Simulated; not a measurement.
# Ge7Ho4Pt4, PBE: a self-consistent calculation at fixed positions

Program: an electronic-structure code (development build), plane waves with its own PAW datasets. The cell is a crystal's, with a point defect. It was generated, and needn't be a real material.

## Input

Lengths are in Å, energies in eV and positions fractional. Keys for the starting density, mixing and convergence are left out.

```yaml
crystal:
  lattice:
    - [0.02433, 0.015263, 8.833577]
    - [4.426061, -0.030778, 0.012041]
    - [2.142657, 8.379033, -4.396482]
  atoms:
    - { symbol: Ge, position: [0.64643, 0.195881, 0.606072] }
    - { symbol: Ge, position: [0.053907, 0.824651, 0.410594] }
    - { symbol: Ge, position: [0.371319, 0.800866, 0.410593] }
    - { symbol: Ge, position: [0.944646, 0.203933, 0.582641] }
    - { symbol: Ge, position: [0.065491, 0.419496, 0.146021] }
    - { symbol: Ge, position: [0.92301, 0.582082, 0.841887] }
    - { symbol: Ho, position: [0.700934, 0.807576, 0.399283] }
    - { symbol: Ho, position: [0.295277, 0.204549, 0.594128] }
    - { symbol: Ho, position: [0.268649, 0.990018, 0.995884] }
    - { symbol: Ho, position: [0.732242, 0.980681, 0.000336] }
    - { symbol: Pt, position: [0.382781, 0.366122, 0.28659] }
    - { symbol: Pt, position: [0.091327, 0.64194, 0.717683] }
    - { symbol: Pt, position: [0.621843, 0.620366, 0.70478] }
    - { symbol: Pt, position: [0.917693, 0.353336, 0.292018] }
    - { symbol: Ge, position: [0.42214, 0.571582, 0.846948] }
kpoints:
  mp_grid: { grid: [3, 4, 2], shift: [0.5, 0.0, 0.0] }
magnetization:
  spin_polarized: false
scf:
  occupations: { method: fermi_dirac }
  lower_state_search: "off"
hamiltonian:
  pseudopotentials: { kind: paw }
  xc: pbe
basis:
  ecutwfc: 420
```

## Result

- Free energy: -125434.8382 eV per cell, -8362.3225 eV per atom (its zero depends on the PAW datasets)
- Energy extrapolated to zero smearing: -125433.3960 eV per cell
- Valence electrons: 254
- k-points at the start of the run: 14
- Spin: not polarised

Electrons near each atom are the smooth valence density's integral over a sphere (radii in Å: Ge 1.40, Ho 1.40, Pt 1.40). The spheres may overlap, only waves up to 11 Å⁻¹ are summed, and the values aren't ionic charges.

| Atom | Electrons |
|---|---|
| Ge 1 | 13.15 |
| Ge 2 | 13.05 |
| Ge 3 | 13.04 |
| Ge 4 | 13.03 |
| Ge 5 | 13.11 |
| Ge 6 | 13.26 |
| Ho 7 | 18.94 |
| Ho 8 | 19.01 |
| Ho 9 | 18.79 |
| Ho 10 | 18.80 |
| Pt 11 | 17.04 |
| Pt 12 | 17.20 |
| Pt 13 | 17.23 |
| Pt 14 | 17.18 |
| Ge 15 | 12.91 |

Long-wave Fourier components of the smooth valence density, as its integral over the cell times exp(-iG·r), in electrons:

| h k l | d, Å | Re | Im |
|---|---|---|---|
| 0 0 1 | 8.401 | -30.6 | 11.9 |
| 1 0 0 | 7.830 | 8.06 | -4.86 |
| 1 0 -1 | 7.808 | 7.69 | 5.07 |
| 1 0 1 | 4.738 | 0.24 | -12.2 |
| 1 0 -2 | 4.723 | -1.79 | 8.71 |
| 2 0 -1 | 4.417 | -37.4 | 4.62 |
| 0 1 0 | 4.295 | -8.00 | 5.84 |
| 0 1 1 | 4.265 | -10.3 | -4.17 |
| 0 0 2 | 4.201 | 1.84 | 11.2 |
| 1 1 0 | 3.966 | -23.9 | -1.52 |
| 1 -1 -1 | 3.948 | -32.0 | 0.20 |
| 2 0 0 | 3.915 | -9.46 | 9.56 |
| 2 0 -2 | 3.904 | -12.0 | -8.65 |
| 1 1 -1 | 3.601 | -2.98 | -7.19 |

This state isn't known to be the ground state.
